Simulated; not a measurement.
# AuAgCs2Br6, r2SCAN: a self-consistent calculation at fixed positions

Program: an electronic-structure code (development build), plane waves with its own PAW datasets. The cell is a known structure type with other elements put in, at an estimated volume. It was generated, and needn't be a real material.

## Input

Lengths are in Å, energies in eV and positions fractional. Keys for the starting density, mixing and convergence are left out.

```yaml
crystal:
  lattice:
    - [0.0, 7.633513, 0.0]
    - [7.633513, 0.0, 0.0]
    - [3.816756, 3.816756, -5.694104]
  atoms:
    - { symbol: Au, position: [0.0, 0.0, 0.0] }
    - { symbol: Ag, position: [0.5, 0.5, 0.0] }
    - { symbol: Cs, position: [0.75, 0.25, 0.5] }
    - { symbol: Cs, position: [0.25, 0.75, 0.5] }
    - { symbol: Br, position: [0.285, 0.285, 0.43] }
    - { symbol: Br, position: [0.715, 0.715, 0.57] }
    - { symbol: Br, position: [0.22, 0.22, 0.0] }
    - { symbol: Br, position: [0.22, 0.78, 0.0] }
    - { symbol: Br, position: [0.78, 0.78, 0.0] }
    - { symbol: Br, position: [0.78, 0.22, 0.0] }
kpoints:
  mp_grid: { grid: [3, 3, 3], shift: [0.0, 0.0, 0.5] }
magnetization:
  spin_polarized: false
scf:
  occupations: { method: fermi_dirac }
  lower_state_search: "off"
hamiltonian:
  pseudopotentials: { kind: paw }
  xc: r2scan
basis:
  ecutwfc: 500
```

## Result

- Free energy: -48906.9772 eV per cell, -4890.6977 eV per atom (its zero depends on the PAW datasets)
- Energy extrapolated to zero smearing: -48906.9766 eV per cell
- Valence electrons: 98
- k-points at the start of the run: 6
- Spin: not polarised

Electrons near each atom are the smooth valence density's integral over a sphere (radii in Å: Au 1.40, Ag 1.40, Cs 1.40, Br 1.40). The spheres may overlap, only waves up to 11 Å⁻¹ are summed, and the values aren't ionic charges.

| Atom | Electrons |
|---|---|
| Au 1 | 18.11 |
| Ag 2 | 18.05 |
| Cs 3 | 6.67 |
| Cs 4 | 6.67 |
| Br 5 | 6.15 |
| Br 6 | 6.15 |
| Br 7 | 6.18 |
| Br 8 | 6.18 |
| Br 9 | 6.18 |
| Br 10 | 6.18 |

Long-wave Fourier components of the smooth valence density, as the integral over the cell of the density times exp(-iG·r), in electrons:

| h k l | d, Å | Re | Im |
|---|---|---|---|
| 0 1 0 | 6.341 | 1.44 | 0.00 |
| 0 1 1 | 6.341 | 1.44 | 0.00 |
| 1 0 0 | 6.341 | 1.44 | 0.00 |
| 1 0 1 | 6.341 | 1.44 | 0.00 |
| 0 0 1 | 5.694 | 32.2 | 0.00 |
| 1 1 1 | 5.398 | 31.8 | 0.00 |
| 1 -1 0 | 5.398 | 31.8 | 0.00 |
| 1 1 2 | 3.917 | 30.6 | 0.00 |
| 1 1 0 | 3.917 | 30.6 | 0.00 |
| 1 -1 1 | 3.917 | 30.6 | 0.00 |
| 1 -1 -1 | 3.917 | 30.6 | 0.00 |
| 0 2 1 | 3.817 | 30.1 | 0.00 |
| 2 0 1 | 3.817 | 30.1 | 0.00 |
| 0 1 2 | 3.399 | 6.14 | 0.00 |

This state isn't known to be the ground state.
